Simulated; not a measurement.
# Pr2Al2SnP, PBE: a self-consistent calculation at fixed positions

Program: an electronic-structure code (development build), plane waves with its own PAW datasets. The cell is a crystal's, with a point defect. It was generated, and needn't be a real material.

## Input

Lengths are in Å, energies in eV and positions fractional. Keys for the starting density, mixing and convergence are left out.

```yaml
crystal:
  lattice:
    - [0.014313, 4.354842, -0.052215]
    - [4.261075, 0.014313, 0.149905]
    - [1.879693, 2.274445, -7.59692]
  atoms:
    - { symbol: Pr, position: [0.554158, 0.584223, 0.852489] }
    - { symbol: Pr, position: [0.331834, 0.865717, 0.329441] }
    - { symbol: Al, position: [0.152293, 0.132976, 0.653482] }
    - { symbol: Al, position: [0.967178, 0.407745, 0.149149] }
    - { symbol: Sn, position: [0.037162, 0.992064, 0.998247] }
    - { symbol: P, position: [0.863852, 0.29361, 0.472051] }
kpoints:
  mp_grid: { grid: [4, 4, 3], shift: [0.5, 0.5, 0.5] }
magnetization:
  spin_polarized: false
scf:
  occupations: { method: fermi_dirac }
  lower_state_search: "off"
hamiltonian:
  pseudopotentials: { kind: paw }
  xc: pbe
basis:
  ecutwfc: 420
```

## Result

- Free energy: -21725.0352 eV per cell, -3620.8392 eV per atom (its zero depends on the PAW datasets)
- Energy extrapolated to zero smearing: -21724.5858 eV per cell
- Valence electrons: 51
- k-points at the start of the run: 24
- Spin: not polarised

Electrons near each atom are the smooth valence density's integral over a sphere (radii in Å: Pr 1.40, Al 1.40, Sn 1.40, P 1.39). The spheres may overlap, only waves up to 11 Å⁻¹ are summed, and the values aren't ionic charges.

| Atom | Electrons |
|---|---|
| Pr 1 | 10.46 |
| Pr 2 | 10.44 |
| Al 3 | 2.22 |
| Al 4 | 2.47 |
| Sn 5 | 12.69 |
| P 6 | 4.58 |

Long-wave Fourier components of the smooth valence density, as its integral over the cell times exp(-iG·r), in electrons:

| h k l | d, Å | Re | Im |
|---|---|---|---|
| 0 0 1 | 7.630 | 9.90 | -1.46 |
| 1 0 1 | 4.214 | -1.19 | -2.11 |
| 0 1 0 | 4.172 | 7.65 | 6.08 |
| 1 0 0 | 4.160 | 2.46 | -5.39 |
| 0 1 1 | 4.026 | 4.82 | -5.34 |
| 0 0 2 | 3.815 | 5.61 | 12.4 |
| 0 1 -1 | 3.380 | 2.09 | 9.41 |
| 1 0 2 | 3.348 | 14.8 | -6.76 |
| 1 0 -1 | 3.269 | 10.7 | 2.98 |
| 0 1 2 | 3.158 | 0.61 | -5.83 |
| 1 1 1 | 3.055 | 6.91 | 1.59 |
| 1 -1 0 | 3.031 | 6.28 | -1.51 |
| 1 -1 1 | 2.882 | 12.7 | 7.88 |
| 1 1 0 | 2.868 | 13.3 | -12.3 |

This state isn't known to be the ground state.
